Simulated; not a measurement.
# In2Fe2O6, r2SCAN: a self-consistent calculation at fixed positions

Program: an electronic-structure code (development build), plane waves with its own PAW datasets. The cell is strained, with displaced atoms. It was generated, and needn't be a real material.

## Input

Lengths are in Å, energies in eV and positions fractional. Keys for the starting density, mixing and convergence are left out.

```yaml
crystal:
  lattice:
    - [3.328251, -0.004302, 0.024134]
    - [-1.667851, 2.90272, 0.009929]
    - [0.088317, 0.092946, 12.146676]
  atoms:
    - { symbol: In, position: [0.904411, 0.898336, 0.990652] }
    - { symbol: In, position: [0.954418, 0.984639, 0.510052] }
    - { symbol: Fe, position: [0.729423, 0.355035, 0.249566] }
    - { symbol: Fe, position: [0.334685, 0.720381, 0.741656] }
    - { symbol: O, position: [0.5991, 0.341488, 0.066965] }
    - { symbol: O, position: [0.36623, 0.738127, 0.58881] }
    - { symbol: O, position: [0.693432, 0.362114, 0.417577] }
    - { symbol: O, position: [0.346389, 0.709561, 0.933241] }
    - { symbol: O, position: [0.94652, 0.012106, 0.260584] }
    - { symbol: O, position: [0.013438, 0.002766, 0.756486] }
kpoints:
  mp_grid: { grid: [6, 6, 2], shift: [0.0, 0.5, 0.0] }
magnetization:
  spin_polarized: false
scf:
  occupations: { method: fermi_dirac, width: 0.0829 }
  lower_state_search: "off"
hamiltonian:
  pseudopotentials: { kind: paw }
  xc: r2scan
basis:
  ecutwfc: 500
```

## Result

- Free energy: -23600.0872 eV per cell, -2360.0087 eV per atom (its zero depends on the PAW datasets)
- Energy extrapolated to zero smearing: -23599.9940 eV per cell
- Valence electrons: 94
- k-points at the start of the run: 36
- Spin: not polarised

Electrons near each atom are the smooth valence density's integral over a sphere (radii in Å: In 1.40, Fe 1.40, O 0.95). The spheres may overlap, only waves up to 11 Å⁻¹ are summed, and the values aren't ionic charges.

| Atom | Electrons |
|---|---|
| In 1 | 12.50 |
| In 2 | 11.73 |
| Fe 3 | 16.40 |
| Fe 4 | 16.36 |
| O 5 | 5.76 |
| O 6 | 5.83 |
| O 7 | 5.69 |
| O 8 | 5.88 |
| O 9 | 5.74 |
| O 10 | 5.69 |

Long-wave Fourier components of the smooth valence density, as its integral over the cell times exp(-iG·r), in electrons:

| h k l | d, Å | Re | Im |
|---|---|---|---|
| 0 0 1 | 12.145 | -0.21 | 1.69 |
| 0 0 2 | 6.072 | -5.08 | -0.66 |
| 0 0 3 | 4.048 | 5.97 | 3.32 |
| 0 0 4 | 3.036 | 39.8 | 0.89 |
| 0 1 0 | 2.900 | 6.35 | 8.41 |
| 1 -1 0 | 2.890 | -1.77 | 0.30 |
| 1 0 0 | 2.883 | 3.82 | 8.34 |
| 0 1 1 | 2.831 | -28.9 | 9.98 |
| 1 0 1 | 2.818 | 25.4 | -2.79 |
| 1 -1 1 | 2.815 | -17.6 | -3.34 |
| 0 1 -1 | 2.811 | 25.2 | -4.53 |
| 1 -1 -1 | 2.808 | 21.7 | -1.51 |
| 1 0 -1 | 2.793 | -30.2 | 4.12 |
| 0 1 2 | 2.633 | 10.0 | 3.35 |

This state isn't known to be the ground state.
